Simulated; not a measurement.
# Ru2Ag, a composed functional: a self-consistent calculation at fixed positions

Program: an electronic-structure code (development build), plane waves with its own PAW datasets. The cell is a known structure type with other elements put in, at an estimated volume. It was generated, and needn't be a real material.

## Input

Lengths are in Å, energies in eV and positions fractional. Keys for the starting density, mixing and convergence are left out.

```yaml
crystal:
  lattice:
    - [2.77522129, 0.0, 0.0]
    - [0.0, 2.77522129, 0.0]
    - [0.0, 0.0, 5.7259787]
  atoms:
    - { symbol: Ru, position: [0.5, 0.5, 0.295] }
    - { symbol: Ru, position: [0.5, 0.5, 0.705] }
    - { symbol: Ag, position: [0.0, 0.0, 0.0] }
kpoints:
  mp_grid: { grid: [6, 6, 3], shift: [0.5, 0.5, 0.5] }
magnetization:
  spin_polarized: false
scf:
  occupations: { method: fermi_dirac }
  lower_state_search: "off"
hamiltonian:
  pseudopotentials: { kind: paw }
  xc: { exchange: r2scan, correlation: pbe }
basis:
  ecutwfc: 500
```

## Result

- Free energy: -19380.5694 eV per cell, -6460.1898 eV per atom (its zero depends on the PAW datasets)
- Energy extrapolated to zero smearing: -19380.5179 eV per cell
- Valence electrons: 51
- k-points at the start of the run: 12
- Spin: not polarised

Electrons near each atom are the smooth valence density's integral over a sphere (radii in Å: Ru 1.40, Ag 1.40). The spheres may overlap, only waves up to 11 Å⁻¹ are summed, and the values aren't ionic charges.

| Atom | Electrons |
|---|---|
| Ru 1 | 15.34 |
| Ru 2 | 15.34 |
| Ag 3 | 18.79 |

Long-wave Fourier components of the smooth valence density, as its integral over the cell times exp(-iG·r), in electrons:

| h k l | d, Å | Re | Im |
|---|---|---|---|
| 0 0 1 | 5.726 | 9.07 | 0.00 |
| 0 0 2 | 2.863 | -3.45 | 0.00 |
| 0 1 0 | 2.775 | -5.98 | 0.00 |
| 1 0 0 | 2.775 | -5.98 | 0.00 |
| 0 1 1 | 2.497 | 15.2 | 0.00 |
| 0 1 -1 | 2.497 | 15.2 | 0.00 |
| 1 0 1 | 2.497 | 15.2 | 0.00 |
| 1 0 -1 | 2.497 | 15.2 | 0.00 |
| 0 1 2 | 1.993 | 18.0 | 0.00 |
| 0 1 -2 | 1.993 | 18.0 | 0.00 |
| 1 0 2 | 1.993 | 18.0 | 0.00 |
| 1 0 -2 | 1.993 | 18.0 | 0.00 |
| 1 1 0 | 1.962 | 19.3 | 0.00 |
| 1 -1 0 | 1.962 | 19.3 | 0.00 |

This state isn't known to be the ground state.
